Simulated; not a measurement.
# IEu, r2SCAN +U: a self-consistent calculation at fixed positions

Program: an electronic-structure code (development build), plane waves with its own PAW datasets. The cell is a known structure type with other elements put in, then strained and with its atoms displaced. It was generated, and needn't be a real material.

## Input

Lengths are in Å, energies in eV and positions fractional. Keys for the starting density, mixing and convergence are left out.

```yaml
crystal:
  lattice:
    - [4.172038, -0.039244, -0.045445]
    - [-0.039244, 4.1528, 0.002202]
    - [-0.045445, 0.002202, 4.117508]
  atoms:
    - { symbol: I, position: [0.041232, 0.874014, 0.950986] }
    - { symbol: Eu, position: [0.452789, 0.534841, 0.539265] }
kpoints:
  mp_grid: { grid: [4, 4, 5], shift: [0.0, 0.0, 0.5] }
magnetization:
  spin_polarized: false
scf:
  occupations: { method: cold, width: 0.0112 }
hamiltonian:
  pseudopotentials: { kind: paw }
  xc: r2scan
  hubbard:
    projectors: all-electron-ortho-atomic
    sites: [{ species: Eu, l: f, u_eff: 2.13 }]
basis:
  ecutwfc: 500
```

## Result

- Free energy: -16301.4863 eV per cell, -8150.7431 eV per atom (its zero depends on the PAW datasets)
- Energy extrapolated to zero smearing: -16301.4863 eV per cell
- Valence electrons: 34
- k-points at the start of the run: 42
- Spin: not polarised

Electrons near each atom are the smooth valence density's integral over a sphere (radii in Å: I 1.40, Eu 1.40). The spheres may overlap, only waves up to 11 Å⁻¹ are summed, and the values aren't ionic charges.

| Atom | Electrons |
|---|---|
| I 1 | 15.17 |
| Eu 2 | 14.81 |

Eigenvalues of the Hubbard occupation matrices (for one spin):

- Eu 2 4f: 0.00 0.00 0.00 0.35 1.00 1.00 1.00

Long-wave Fourier components of the smooth valence density, as its integral over the cell times exp(-iG·r), in electrons:

| h k l | d, Å | Re | Im |
|---|---|---|---|
| 1 0 0 | 4.171 | 0.59 | -6.86 |
| 0 1 0 | 4.152 | -2.95 | 11.7 |
| 0 0 1 | 4.117 | 0.28 | 6.82 |
| 1 -1 0 | 2.971 | 13.2 | -3.95 |
| 1 0 -1 | 2.962 | 16.6 | -0.41 |
| 0 1 1 | 2.925 | 12.8 | 4.55 |
| 0 1 -1 | 2.922 | 18.2 | 4.85 |
| 1 1 0 | 2.915 | 17.9 | 5.74 |
| 1 0 1 | 2.898 | 19.2 | 0.95 |
| 1 -1 -1 | 2.428 | -3.89 | -13.3 |
| 1 1 -1 | 2.396 | 0.60 | -0.66 |
| 1 -1 1 | 2.391 | -1.44 | -7.46 |
| 1 1 1 | 2.363 | -2.13 | 7.15 |
| 2 0 0 | 2.085 | 11.3 | 0.25 |

This state isn't known to be the ground state.
